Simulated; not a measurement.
# SrTb3Zn, a composed functional: a self-consistent calculation at fixed positions

Program: an electronic-structure code (development build), plane waves with its own PAW datasets. The cell is disordered. It was generated, and needn't be a real material.

## Input

Lengths are in Å, energies in eV and positions fractional. Keys for the starting density, mixing and convergence are left out.

```yaml
crystal:
  lattice:
    - [5.346202, -0.296841, 0.379683]
    - [-0.020923, 4.65034, 0.780578]
    - [0.271961, -1.192662, 5.642346]
  atoms:
    - { symbol: Sr, position: [0.397025, 0.259304, 0.332592] }
    - { symbol: Tb, position: [0.837107, 0.823428, 0.35345] }
    - { symbol: Tb, position: [0.786318, 0.344899, 0.742096] }
    - { symbol: Tb, position: [0.345339, 0.731868, 0.985392] }
    - { symbol: Zn, position: [0.266591, 0.210111, 0.796124] }
kpoints:
  mp_grid: { grid: [4, 4, 3], shift: [0.0, 0.0, 0.0] }
magnetization:
  spin_polarized: false
scf:
  occupations: { method: gaussian, width: 0.0295 }
  lower_state_search: "off"
hamiltonian:
  pseudopotentials: { kind: paw }
  xc: { exchange: rpw86, correlation: none }
basis:
  ecutwfc: 420
```

## Result

- Free energy: -36540.0855 eV per cell, -7308.0171 eV per atom (its zero depends on the PAW datasets)
- Energy extrapolated to zero smearing: -36540.0784 eV per cell
- Valence electrons: 79
- k-points at the start of the run: 26
- Spin: not polarised

Electrons near each atom are the smooth valence density's integral over a sphere (radii in Å: Sr 1.40, Tb 1.40, Zn 1.40). The spheres may overlap, only waves up to 11 Å⁻¹ are summed, and the values aren't ionic charges.

| Atom | Electrons |
|---|---|
| Sr 1 | 8.27 |
| Tb 2 | 16.91 |
| Tb 3 | 16.96 |
| Tb 4 | 17.06 |
| Zn 5 | 11.58 |

Long-wave Fourier components of the smooth valence density, as its integral over the cell times exp(-iG·r), in electrons:

| h k l | d, Å | Re | Im |
|---|---|---|---|
| 0 0 1 | 5.723 | 4.76 | 8.39 |
| 1 0 0 | 5.319 | -4.20 | 0.75 |
| 0 1 0 | 4.707 | -1.32 | -0.90 |
| 1 0 1 | 4.166 | -7.41 | -20.6 |
| 0 1 -1 | 3.702 | -27.0 | 16.5 |
| 1 0 -1 | 3.673 | -12.9 | -19.1 |
| 1 -1 0 | 3.601 | 3.23 | -4.66 |
| 0 1 1 | 3.572 | 18.8 | -3.00 |
| 1 1 0 | 3.453 | 1.22 | -1.46 |
| 1 -1 1 | 3.216 | -12.7 | -6.99 |
| 1 1 1 | 3.031 | 33.9 | -5.22 |
| 1 -1 -1 | 2.904 | -16.3 | 24.2 |
| 1 1 -1 | 2.888 | -8.49 | -20.3 |
| 0 0 2 | 2.861 | -12.2 | 19.9 |

This state isn't known to be the ground state.
